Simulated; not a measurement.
# IrK2Cl6, PBE +U: a self-consistent calculation at fixed positions

Program: an electronic-structure code (development build), plane waves with its own PAW datasets. The cell is a known structure type with other elements put in, at an estimated volume. It was generated, and needn't be a real material.

## Input

Lengths are in Å, energies in eV and positions fractional. Keys for the starting density, mixing and convergence are left out.

```yaml
crystal:
  lattice:
    - [0.0, 4.96918089, 4.96918089]
    - [4.96918089, 0.0, 4.96918089]
    - [4.96918089, 4.96918089, 0.0]
  atoms:
    - { symbol: Ir, position: [0.0, 0.0, 0.0], spin: 5.0 }
    - { symbol: K, position: [0.25, 0.25, 0.25] }
    - { symbol: K, position: [0.75, 0.75, 0.75] }
    - { symbol: Cl, position: [0.762198052, 0.237801948, 0.237801948] }
    - { symbol: Cl, position: [0.237801948, 0.762198052, 0.762198052] }
    - { symbol: Cl, position: [0.237801948, 0.762198052, 0.237801948] }
    - { symbol: Cl, position: [0.762198052, 0.237801948, 0.762198052] }
    - { symbol: Cl, position: [0.237801948, 0.237801948, 0.762198052] }
    - { symbol: Cl, position: [0.762198052, 0.762198052, 0.237801948] }
kpoints:
  mp_grid: { grid: [3, 3, 3], shift: [0.0, 0.0, 0.0] }
magnetization:
  spin_polarized: true
scf:
  occupations: { method: gaussian, width: 0.0572 }
hamiltonian:
  pseudopotentials: { kind: paw }
  xc: pbe
  hubbard:
    projectors: all-electron-ortho-atomic
    sites: [{ species: Ir, l: d, u_eff: 3.71 }]
basis:
  ecutwfc: 420
```

## Result

- Free energy: -21496.0417 eV per cell, -2388.4491 eV per atom (its zero depends on the PAW datasets)
- Energy extrapolated to zero smearing: -21496.0417 eV per cell
- Valence electrons: 77
- k-points at the start of the run: 14 (the crystal's symmetry wasn't imposed)
- Spin: collinear
- Total spin moment of the cell: about 1.0 μB

Electrons near each atom are the smooth valence density's integral over a sphere (radii in Å: Ir 1.40, K 1.40, Cl 1.28). The spheres may overlap, only waves up to 11 Å⁻¹ are summed, and the values aren't ionic charges. The spin moments are the program's own, from other spheres that don't overlap.

| Atom | Electrons | Spin moment, μB |
|---|---|---|
| Ir 1 | 15.92 | 0.63 |
| K 2 | 7.78 | 0.00 |
| K 3 | 7.78 | 0.00 |
| Cl 4 | 6.22 | 0.03 |
| Cl 5 | 6.22 | 0.03 |
| Cl 6 | 6.22 | 0.03 |
| Cl 7 | 6.22 | 0.03 |
| Cl 8 | 6.22 | 0.03 |
| Cl 9 | 6.22 | 0.03 |

Eigenvalues of the Hubbard occupation matrices (spin up; spin down):

- Ir 1 5d: 0.55 0.55 0.99 0.99 0.99; 0.32 0.51 0.51 0.99 0.99

Long-wave Fourier components of the smooth valence density, as its integral over the cell times exp(-iG·r), in electrons:

| h k l | d, Å | Re | Im |
|---|---|---|---|
| 0 0 1 | 5.738 | 17.0 | 0.00 |
| 0 1 0 | 5.738 | 17.0 | 0.00 |
| 1 0 0 | 5.738 | 17.0 | 0.00 |
| 1 1 1 | 5.738 | 17.0 | 0.00 |
| 0 1 1 | 4.969 | 10.8 | 0.00 |
| 1 0 1 | 4.969 | 10.8 | 0.00 |
| 1 1 0 | 4.969 | 10.8 | 0.00 |
| 0 1 -1 | 3.514 | 14.2 | 0.00 |
| 1 0 -1 | 3.514 | 14.2 | 0.00 |
| 1 1 2 | 3.514 | 14.2 | 0.00 |
| 1 2 1 | 3.514 | 14.1 | 0.00 |
| 1 -1 0 | 3.514 | 14.1 | 0.00 |
| 2 1 1 | 3.514 | 14.1 | 0.00 |
| 0 1 2 | 2.997 | 9.31 | 0.00 |

This state isn't known to be the ground state.
